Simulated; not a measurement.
# Sm2Ge2Zn2S8, a composed functional: a self-consistent calculation at fixed positions

Program: an electronic-structure code (development build), plane waves with its own PAW datasets. The cell is a known structure type with other elements put in, then strained and with its atoms displaced. It was generated, and needn't be a real material.

## Input

Lengths are in Å, energies in eV and positions fractional. Keys for the starting density, mixing and convergence are left out.

```yaml
crystal:
  lattice:
    - [-10.116204, 0.003753, 0.004866]
    - [0.000336, -5.0232, 3.171933]
    - [-0.003384, 5.020722, 3.168012]
  atoms:
    - { symbol: Sm, position: [0.010722, 0.999189, 0.016895] }
    - { symbol: Sm, position: [0.489619, 0.993032, 0.999163] }
    - { symbol: Ge, position: [0.751644, 0.766367, 0.248856] }
    - { symbol: Ge, position: [0.248669, 0.309489, 0.749955] }
    - { symbol: Zn, position: [0.784, 0.416597, 0.704156] }
    - { symbol: Zn, position: [0.26805, 0.684722, 0.36372] }
    - { symbol: S, position: [0.938158, 0.537603, 0.10918] }
    - { symbol: S, position: [0.105671, 0.068021, 0.49077] }
    - { symbol: S, position: [0.583017, 0.486508, 0.09185] }
    - { symbol: S, position: [0.424559, 0.081778, 0.502634] }
    - { symbol: S, position: [0.742927, 0.092008, 0.28403] }
    - { symbol: S, position: [0.261447, 0.352373, 0.096072] }
    - { symbol: S, position: [0.746168, 0.792245, 0.658636] }
    - { symbol: S, position: [0.266687, 0.654603, 0.804575] }
kpoints:
  mp_grid: { grid: [2, 4, 4], shift: [0.0, 0.5, 0.0] }
magnetization:
  spin_polarized: false
scf:
  occupations: { method: gaussian, width: 0.0279 }
  lower_state_search: "off"
hamiltonian:
  pseudopotentials: { kind: paw }
  xc:
    exchange: { pbe: { weight: 1.0, kappa: 0.918, mu: 0.2337 } }
    correlation: pbesol
basis:
  ecutwfc: 420
```

## Result

- Free energy: -39098.3392 eV per cell, -2792.7385 eV per atom (its zero depends on the PAW datasets)
- Energy extrapolated to zero smearing: -39098.3386 eV per cell
- Valence electrons: 132
- k-points at the start of the run: 16
- Spin: not polarised

Electrons near each atom are the smooth valence density's integral over a sphere (radii in Å: Sm 1.40, Ge 1.40, Zn 1.40, S 1.32). The spheres may overlap, only waves up to 11 Å⁻¹ are summed, and the values aren't ionic charges.

| Atom | Electrons |
|---|---|
| Sm 1 | 13.64 |
| Sm 2 | 13.65 |
| Ge 3 | 13.80 |
| Ge 4 | 14.15 |
| Zn 5 | 11.02 |
| Zn 6 | 11.49 |
| S 7 | 5.32 |
| S 8 | 5.44 |
| S 9 | 5.30 |
| S 10 | 5.32 |
| S 11 | 5.82 |
| S 12 | 6.00 |
| S 13 | 5.33 |
| S 14 | 5.70 |

Long-wave Fourier components of the smooth valence density, as its integral over the cell times exp(-iG·r), in electrons:

| h k l | d, Å | Re | Im |
|---|---|---|---|
| 1 0 0 | 10.116 | -0.30 | -3.14 |
| 0 1 0 | 5.363 | 7.73 | 4.27 |
| 0 0 1 | 5.359 | 15.5 | -3.78 |
| 2 0 0 | 5.058 | -27.3 | 6.07 |
| 0 1 -1 | 5.022 | -13.8 | 7.73 |
| 1 1 0 | 4.739 | -13.8 | 0.26 |
| 1 0 1 | 4.738 | 10.6 | 2.43 |
| 1 -1 0 | 4.738 | 10.8 | 2.03 |
| 1 0 -1 | 4.733 | -10.2 | 1.15 |
| 1 -1 1 | 4.500 | 11.7 | -1.45 |
| 1 1 -1 | 4.497 | -13.5 | 6.78 |
| 2 0 1 | 3.681 | 24.9 | -7.46 |
| 2 1 0 | 3.680 | 31.1 | -11.8 |
| 2 -1 0 | 3.679 | 34.1 | 1.65 |

This state isn't known to be the ground state.
